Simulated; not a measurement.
# Ni2F6Tl2, PBE +U: a self-consistent calculation at fixed positions

Program: an electronic-structure code (development build), plane waves with its own PAW datasets. The cell is a known structure type with other elements put in, at an estimated volume. It was generated, and needn't be a real material.

## Input

Lengths are in Å, energies in eV and positions fractional. Keys for the starting density, mixing and convergence are left out.

```yaml
crystal:
  lattice:
    - [4.0321107, 0.0, 0.0]
    - [0.0, 4.0321107, 0.0]
    - [0.0, 0.0, 8.0642214]
  atoms:
    - { symbol: Ni, position: [0.0, 0.0, 0.0], spin: 2.0 }
    - { symbol: Ni, position: [0.0, 0.0, 0.5], spin: -2.0 }
    - { symbol: F, position: [0.5, 0.0, 0.0] }
    - { symbol: F, position: [0.5, 0.0, 0.5] }
    - { symbol: F, position: [0.0, 0.5, 0.0] }
    - { symbol: F, position: [0.0, 0.5, 0.5] }
    - { symbol: F, position: [0.0, 0.0, 0.25] }
    - { symbol: F, position: [0.0, 0.0, 0.75] }
    - { symbol: Tl, position: [0.5, 0.5, 0.25] }
    - { symbol: Tl, position: [0.5, 0.5, 0.75] }
kpoints:
  mp_grid: { grid: [5, 5, 3], shift: [0.5, 0.5, 0.0] }
magnetization:
  spin_polarized: true
scf:
  occupations: { method: fermi_dirac }
hamiltonian:
  pseudopotentials: { kind: paw }
  xc: pbe
  hubbard:
    projectors: all-electron-ortho-atomic
    sites: [{ species: Ni, l: d, u_eff: 4.99 }]
basis:
  ecutwfc: 420
```

## Result

- Free energy: -39416.9205 eV per cell, -3941.6921 eV per atom (its zero depends on the PAW datasets)
- Energy extrapolated to zero smearing: -39416.9205 eV per cell
- Valence electrons: 104
- k-points at the start of the run: 12
- Spin: collinear
- Total spin moment of the cell: about 0.0 μB

Electrons near each atom are the smooth valence density's integral over a sphere (radii in Å: Ni 1.38, F 0.96, Tl 1.40). The spheres may overlap, only waves up to 11 Å⁻¹ are summed, and the values aren't ionic charges. The spin moments are the program's own, from other spheres that don't overlap.

| Atom | Electrons | Spin moment, μB |
|---|---|---|
| Ni 1 | 17.49 | 1.75 |
| Ni 2 | 17.49 | -1.75 |
| F 3 | 6.73 | 0.05 |
| F 4 | 6.73 | -0.05 |
| F 5 | 6.73 | 0.05 |
| F 6 | 6.73 | -0.05 |
| F 7 | 6.73 | 0.00 |
| F 8 | 6.73 | 0.00 |
| Tl 9 | 11.11 | 0.00 |
| Tl 10 | 11.11 | 0.00 |

Long-wave Fourier components of the smooth valence density, as its integral over the cell times exp(-iG·r), in electrons:

| h k l | d, Å | Re | Im |
|---|---|---|---|
| 0 0 2 | 4.032 | 24.4 | 0.00 |
| 0 1 0 | 4.032 | 24.4 | 0.00 |
| 1 0 0 | 4.032 | 24.4 | 0.00 |
| 0 1 2 | 2.851 | 28.6 | 0.00 |
| 0 1 -2 | 2.851 | 28.6 | 0.00 |
| 1 0 2 | 2.851 | 28.6 | 0.00 |
| 1 0 -2 | 2.851 | 28.6 | 0.00 |
| 1 1 0 | 2.851 | 28.6 | 0.00 |
| 1 -1 0 | 2.851 | 28.6 | 0.00 |
| 1 1 2 | 2.328 | -14.4 | 0.00 |
| 1 1 -2 | 2.328 | -14.4 | 0.00 |
| 1 -1 2 | 2.328 | -14.4 | 0.00 |
| 1 -1 -2 | 2.328 | -14.4 | 0.00 |
| 0 0 4 | 2.016 | 53.0 | 0.00 |

This state isn't known to be the ground state.
